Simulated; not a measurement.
# Fe2F4, LDA: a self-consistent calculation at fixed positions

Program: an electronic-structure code (development build), plane waves with its own PAW datasets. The cell is strained, with displaced atoms. It was generated, and needn't be a real material.

## Input

Lengths are in Å, energies in eV and positions fractional. Keys for the starting density, mixing and convergence are left out.

```yaml
crystal:
  lattice:
    - [4.632407, 0.041221, -0.010613]
    - [0.041221, 4.631796, 0.0173]
    - [-0.007477, 0.012189, 3.268147]
  atoms:
    - { symbol: Fe, position: [0.032414, 0.001989, 0.026739], spin: 4, spin_axis: [-0.00229, 0.00373, 0.99999] }
    - { symbol: Fe, position: [0.487594, 0.473806, 0.470193], spin: -4, spin_axis: [-0.00229, 0.00373, 0.99999] }
    - { symbol: F, position: [0.294369, 0.283389, 0.006218] }
    - { symbol: F, position: [0.171919, 0.791566, 0.470804] }
    - { symbol: F, position: [0.681804, 0.726714, 0.972898] }
    - { symbol: F, position: [0.811313, 0.226793, 0.504139] }
kpoints:
  mp_grid: { grid: [4, 4, 6], shift: [0.5, 0.5, 0.5] }
magnetization:
  noncollinear: true
  spin_orbit: false
scf:
  occupations: { method: fermi_dirac }
hamiltonian:
  pseudopotentials: { kind: paw }
  xc: lda
basis:
  ecutwfc: 420
```

## Result

- Free energy: -12013.7602 eV per cell, -2002.2934 eV per atom (its zero depends on the PAW datasets)
- Energy extrapolated to zero smearing: -12013.6174 eV per cell
- Valence electrons: 60
- k-points at the start of the run: 48
- Spin: spinor wavefunctions
- Total spin moment of the cell: about (0.0, 0.0, 0.1) μB

Electrons near each atom are the smooth valence density's integral over a sphere (radii in Å: Fe 1.40, F 0.96). The spheres may overlap, only waves up to 11 Å⁻¹ are summed, and the values aren't ionic charges. The spin moments are the program's own, under a smooth weight round each atom that overlaps its neighbours', so an atom can show some of a neighbour's spin and they needn't add up to the total.

| Atom | Electrons | Spin moment (x, y, z), μB |
|---|---|---|
| Fe 1 | 15.97 | -0.01, 0.01, 3.35 |
| Fe 2 | 15.58 | 0.01, -0.01, -3.31 |
| F 3 | 6.77 | 0.00, 0.00, 0.08 |
| F 4 | 6.74 | 0.00, 0.00, 0.25 |
| F 5 | 6.66 | 0.00, 0.00, -0.04 |
| F 6 | 6.71 | 0.00, 0.00, -0.09 |

Long-wave Fourier components of the smooth valence density, as the integral over the cell of the density times exp(-iG·r), in electrons:

| h k l | d, Å | Re | Im |
|---|---|---|---|
| 1 0 0 | 4.632 | 0.74 | -3.72 |
| 0 1 0 | 4.631 | 0.49 | -2.40 |
| 1 1 0 | 3.304 | 24.3 | -0.22 |
| 0 0 1 | 3.268 | 0.05 | -4.32 |
| 1 -1 0 | 3.246 | 25.3 | -3.06 |
| 0 1 1 | 2.680 | 16.5 | 1.65 |
| 1 0 -1 | 2.676 | 15.3 | -1.47 |
| 1 0 1 | 2.664 | 10.4 | -2.39 |
| 0 1 -1 | 2.661 | 17.2 | 1.90 |
| 1 1 1 | 2.326 | -15.8 | -9.12 |
| 1 1 -1 | 2.321 | -17.3 | -0.06 |
| 2 0 0 | 2.316 | 5.65 | -3.97 |
| 0 2 0 | 2.316 | 1.84 | 4.40 |
| 1 -1 -1 | 2.313 | 17.2 | 3.02 |

This state isn't known to be the ground state.
